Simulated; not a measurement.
# Cs2Be2Se4, PBEsol: a self-consistent calculation at fixed positions

Program: an electronic-structure code (development build), plane waves with its own PAW datasets. The cell is a known structure type with other elements put in, at an estimated volume. It was generated, and needn't be a real material.

## Input

Lengths are in Å, energies in eV and positions fractional. Keys for the starting density, mixing and convergence are left out.

```yaml
crystal:
  lattice:
    - [1.971005, 3.413877, 0.0]
    - [-1.971005, 3.413877, 0.0]
    - [0.0, 0.0, 15.665925]
  atoms:
    - { symbol: Cs, position: [0.3333, 0.3334, 0.25] }
    - { symbol: Cs, position: [0.6666, 0.6667, 0.75] }
    - { symbol: Be, position: [0.0, 0.0, 0.0] }
    - { symbol: Be, position: [0.0, 0.0, 0.5] }
    - { symbol: Se, position: [0.3333, 0.3334, 0.59251] }
    - { symbol: Se, position: [0.6666, 0.6667, 0.09251] }
    - { symbol: Se, position: [0.3333, 0.3334, 0.90749] }
    - { symbol: Se, position: [0.6667, 0.6667, 0.40749] }
kpoints:
  mp_grid: { grid: [5, 5, 2], shift: [0.0, 0.0, 0.0] }
magnetization:
  spin_polarized: false
scf:
  occupations: { method: fermi_dirac, width: 0.0734 }
  lower_state_search: "off"
hamiltonian:
  pseudopotentials: { kind: paw }
  xc: pbesol
basis:
  ecutwfc: 420
```

## Result

- Free energy: -33051.2828 eV per cell, -4131.4103 eV per atom (its zero depends on the PAW datasets)
- Energy extrapolated to zero smearing: -33051.1987 eV per cell
- Valence electrons: 86
- k-points at the start of the run: 26
- Spin: not polarised

Electrons near each atom are the smooth valence density's integral over a sphere (radii in Å: Cs 1.40, Be 1.31, Se 1.40). The spheres may overlap, only waves up to 11 Å⁻¹ are summed, and the values aren't ionic charges.

| Atom | Electrons |
|---|---|
| Cs 1 | 6.74 |
| Cs 2 | 6.74 |
| Be 3 | 1.21 |
| Be 4 | 1.21 |
| Se 5 | 14.83 |
| Se 6 | 14.83 |
| Se 7 | 14.83 |
| Se 8 | 14.83 |

Long-wave Fourier components of the smooth valence density, as its integral over the cell times exp(-iG·r), in electrons:

| h k l | d, Å | Re | Im |
|---|---|---|---|
| 0 0 2 | 7.833 | 12.3 | 0.00 |
| 0 0 4 | 3.917 | -24.0 | 0.00 |
| 0 1 0 | 3.414 | -26.2 | 0.01 |
| 1 0 0 | 3.414 | -26.2 | 0.00 |
| 1 1 0 | 3.414 | -26.2 | 0.00 |
| 0 1 1 | 3.336 | 15.8 | 0.00 |
| 0 1 -1 | 3.336 | -15.8 | 0.00 |
| 1 0 1 | 3.336 | 15.8 | 0.00 |
| 1 0 -1 | 3.336 | -15.9 | 0.00 |
| 1 1 1 | 3.336 | -15.8 | 0.00 |
| 1 1 -1 | 3.336 | 15.9 | -0.01 |
| 0 1 2 | 3.130 | -4.68 | 0.00 |
| 0 1 -2 | 3.130 | -4.68 | 0.00 |
| 1 0 2 | 3.130 | -4.68 | 0.01 |

This state isn't known to be the ground state.
